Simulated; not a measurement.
# O4Rb4Ag4, a composed functional: a self-consistent calculation at fixed positions

Program: an electronic-structure code (development build), plane waves with its own PAW datasets. The cell is a known structure type with other elements put in, then strained and with its atoms displaced. It was generated, and needn't be a real material.

## Input

Lengths are in Å, energies in eV and positions fractional. Keys for the starting density, mixing and convergence are left out.

```yaml
crystal:
  lattice:
    - [-0.103393, -0.004182, 5.842205]
    - [5.226622, -5.258343, 2.830899]
    - [5.321432, 5.249761, -3.018912]
  atoms:
    - { symbol: O, position: [0.022375, 0.271154, 0.297998] }
    - { symbol: O, position: [0.292096, 0.721266, 0.29023] }
    - { symbol: O, position: [0.995203, 0.712209, 0.702467] }
    - { symbol: O, position: [0.73185, 0.294493, 0.709818] }
    - { symbol: Rb, position: [0.513413, 0.66357, 0.682908] }
    - { symbol: Rb, position: [0.162471, 0.322213, 0.660747] }
    - { symbol: Rb, position: [0.499798, 0.308387, 0.321862] }
    - { symbol: Rb, position: [0.825983, 0.67591, 0.316708] }
    - { symbol: Ag, position: [0.169051, 0.999765, 0.303402] }
    - { symbol: Ag, position: [0.135439, 0.710681, 0.002949] }
    - { symbol: Ag, position: [0.875751, 0.990339, 0.709929] }
    - { symbol: Ag, position: [0.839718, 0.299113, 0.989473] }
kpoints:
  mp_grid: { grid: [4, 3, 3], shift: [0.0, 0.5, 0.0] }
magnetization:
  spin_polarized: false
scf:
  occupations: { method: fermi_dirac }
  lower_state_search: "off"
hamiltonian:
  pseudopotentials: { kind: paw }
  xc: { exchange: r2scan, correlation: pbesol }
basis:
  ecutwfc: 500
```

## Result

- Free energy: -45866.8760 eV per cell, -3822.2397 eV per atom (its zero depends on the PAW datasets)
- Energy extrapolated to zero smearing: -45866.8760 eV per cell
- Valence electrons: 136
- k-points at the start of the run: 19
- Spin: not polarised

Electrons near each atom are the smooth valence density's integral over a sphere (radii in Å: O 0.95, Rb 1.40, Ag 1.40). The spheres may overlap, only waves up to 11 Å⁻¹ are summed, and the values aren't ionic charges.

| Atom | Electrons |
|---|---|
| O 1 | 5.59 |
| O 2 | 5.59 |
| O 3 | 5.57 |
| O 4 | 5.58 |
| Rb 5 | 7.49 |
| Rb 6 | 7.50 |
| Rb 7 | 7.48 |
| Rb 8 | 7.48 |
| Ag 9 | 18.18 |
| Ag 10 | 18.00 |
| Ag 11 | 18.03 |
| Ag 12 | 18.00 |

Long-wave Fourier components of the smooth valence density, as the integral over the cell of the density times exp(-iG·r), in electrons:

| h k l | d, Å | Re | Im |
|---|---|---|---|
| 0 1 0 | 7.447 | 7.11 | 0.77 |
| 0 0 1 | 7.435 | 4.78 | 0.87 |
| 0 1 1 | 5.271 | -11.9 | -0.52 |
| 0 1 -1 | 5.252 | -12.1 | 2.94 |
| 1 0 -1 | 5.187 | 41.6 | -1.18 |
| 1 1 -1 | 5.107 | 39.1 | -1.48 |
| 1 0 0 | 5.101 | 41.5 | -0.94 |
| 1 1 0 | 5.033 | 38.8 | -2.86 |
| 1 -1 -1 | 3.725 | -10.3 | -4.25 |
| 1 0 -2 | 3.725 | -8.97 | 2.25 |
| 0 2 0 | 3.724 | -27.2 | 2.00 |
| 0 0 2 | 3.717 | -25.3 | 2.75 |
| 1 1 -2 | 3.691 | -12.5 | 1.51 |
| 1 -1 0 | 3.690 | -8.40 | -6.09 |

This state isn't known to be the ground state.
